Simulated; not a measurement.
# Cu4Se3Cs, LDA: a self-consistent calculation at fixed positions

Program: an electronic-structure code (development build), plane waves with its own PAW datasets. The cell is a known structure type with other elements put in, then strained and with its atoms displaced. It was generated, and needn't be a real material.

## Input

Lengths are in Å, energies in eV and positions fractional. Keys for the starting density, mixing and convergence are left out.

```yaml
crystal:
  lattice:
    - [4.1604, -0.002927, 0.005708]
    - [-0.002927, 4.158645, 0.002254]
    - [0.013806, 0.005451, 10.037243]
  atoms:
    - { symbol: Cu, position: [0.020031, 0.501066, 0.163279] }
    - { symbol: Cu, position: [0.502985, 0.993571, 0.167753] }
    - { symbol: Cu, position: [0.997626, 0.498508, 0.83926] }
    - { symbol: Cu, position: [0.503497, 0.986892, 0.840652] }
    - { symbol: Se, position: [0.483372, 0.490445, 0.004678] }
    - { symbol: Se, position: [0.987177, 0.987026, 0.305521] }
    - { symbol: Se, position: [0.97391, 0.008022, 0.701376] }
    - { symbol: Cs, position: [0.50765, 0.504726, 0.500515] }
kpoints:
  mp_grid: { grid: [4, 4, 2], shift: [0.0, 0.0, 0.5] }
magnetization:
  spin_polarized: false
scf:
  occupations: { method: fermi_dirac }
  lower_state_search: "off"
hamiltonian:
  pseudopotentials: { kind: paw }
  xc: lda
basis:
  ecutwfc: 420
```

## Result

- Free energy: -47879.6201 eV per cell, -5984.9525 eV per atom (its zero depends on the PAW datasets)
- Energy extrapolated to zero smearing: -47879.5626 eV per cell
- Valence electrons: 133
- k-points at the start of the run: 16
- Spin: not polarised

Electrons near each atom are the smooth valence density's integral over a sphere (radii in Å: Cu 1.40, Se 1.40, Cs 1.40). The spheres may overlap, only waves up to 11 Å⁻¹ are summed, and the values aren't ionic charges.

| Atom | Electrons |
|---|---|
| Cu 1 | 18.41 |
| Cu 2 | 18.42 |
| Cu 3 | 18.40 |
| Cu 4 | 18.41 |
| Se 5 | 15.12 |
| Se 6 | 15.10 |
| Se 7 | 15.09 |
| Cs 8 | 6.62 |

Long-wave Fourier components of the smooth valence density, as the integral over the cell of the density times exp(-iG·r), in electrons:

| h k l | d, Å | Re | Im |
|---|---|---|---|
| 0 0 1 | 10.037 | 36.0 | -0.87 |
| 0 0 2 | 5.019 | -33.6 | 1.19 |
| 1 0 0 | 4.160 | 7.84 | 0.90 |
| 0 1 0 | 4.159 | 8.00 | 1.74 |
| 1 0 1 | 3.847 | -18.7 | -2.24 |
| 0 1 1 | 3.843 | -15.0 | 0.18 |
| 0 1 -1 | 3.841 | -17.5 | -0.24 |
| 1 0 -1 | 3.840 | -12.7 | -3.85 |
| 0 0 3 | 3.346 | -33.4 | 0.88 |
| 1 0 2 | 3.207 | -33.3 | -1.63 |
| 0 1 2 | 3.204 | -34.3 | 0.31 |
| 0 1 -2 | 3.200 | -31.6 | -3.56 |
| 1 0 -2 | 3.199 | -30.2 | -3.84 |
| 1 -1 0 | 2.943 | -22.6 | 6.73 |

This state isn't known to be the ground state.
